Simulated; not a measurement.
# RuO2, PBE: a self-consistent calculation at fixed positions

Program: an electronic-structure code (development build), plane waves with its own PAW datasets. The cell is a known structure type with other elements put in, then strained and with its atoms displaced. It was generated, and needn't be a real material.

## Input

Lengths are in Å, energies in eV and positions fractional. Keys for the starting density, mixing and convergence are left out.

```yaml
crystal:
  lattice:
    - [-0.001404, 2.337118, 2.332273]
    - [2.340987, -0.009962, 2.340831]
    - [2.329894, 2.334583, 0.001132]
  atoms:
    - { symbol: Ru, position: [0.95426, 0.973841, 0.954865] }
    - { symbol: O, position: [0.187786, 0.251859, 0.313891] }
    - { symbol: O, position: [0.756774, 0.652453, 0.73851] }
kpoints:
  mp_grid: { grid: [7, 7, 7], shift: [0.0, 0.0, 0.0] }
magnetization:
  spin_polarized: false
scf:
  occupations: { method: fermi_dirac }
  lower_state_search: "off"
hamiltonian:
  pseudopotentials: { kind: paw }
  xc: pbe
basis:
  ecutwfc: 420
```

## Result

- Free energy: -7008.6169 eV per cell, -2336.2056 eV per atom (its zero depends on the PAW datasets)
- Energy extrapolated to zero smearing: -7008.5969 eV per cell
- Valence electrons: 28
- k-points at the start of the run: 172
- Spin: not polarised

Electrons near each atom are the smooth valence density's integral over a sphere (radii in Å: Ru 1.40, O 0.95). The spheres may overlap, only waves up to 11 Å⁻¹ are summed, and the values aren't ionic charges.

| Atom | Electrons |
|---|---|
| Ru 1 | 16.43 |
| O 2 | 5.92 |
| O 3 | 5.86 |

Long-wave Fourier components of the smooth valence density, as the integral over the cell of the density times exp(-iG·r), in electrons:

| h k l | d, Å | Re | Im |
|---|---|---|---|
| 0 1 0 | 2.711 | 6.18 | 0.69 |
| 1 0 0 | 2.697 | 9.98 | 2.73 |
| 1 1 1 | 2.695 | 8.91 | 6.55 |
| 0 0 1 | 2.694 | 6.40 | 2.69 |
| 1 0 1 | 2.341 | -1.10 | 3.90 |
| 0 1 1 | 2.336 | 0.45 | 2.33 |
| 1 1 0 | 2.336 | 0.20 | -0.10 |
| 1 -1 0 | 1.658 | 7.83 | 0.00 |
| 0 1 -1 | 1.656 | 8.01 | 1.52 |
| 1 2 1 | 1.655 | 5.43 | 5.19 |
| 2 1 1 | 1.651 | 5.96 | 5.40 |
| 1 1 2 | 1.649 | 5.77 | 3.88 |
| 1 0 -1 | 1.648 | 7.72 | 1.36 |
| 1 -1 1 | 1.415 | 3.31 | 0.80 |

This state isn't known to be the ground state.
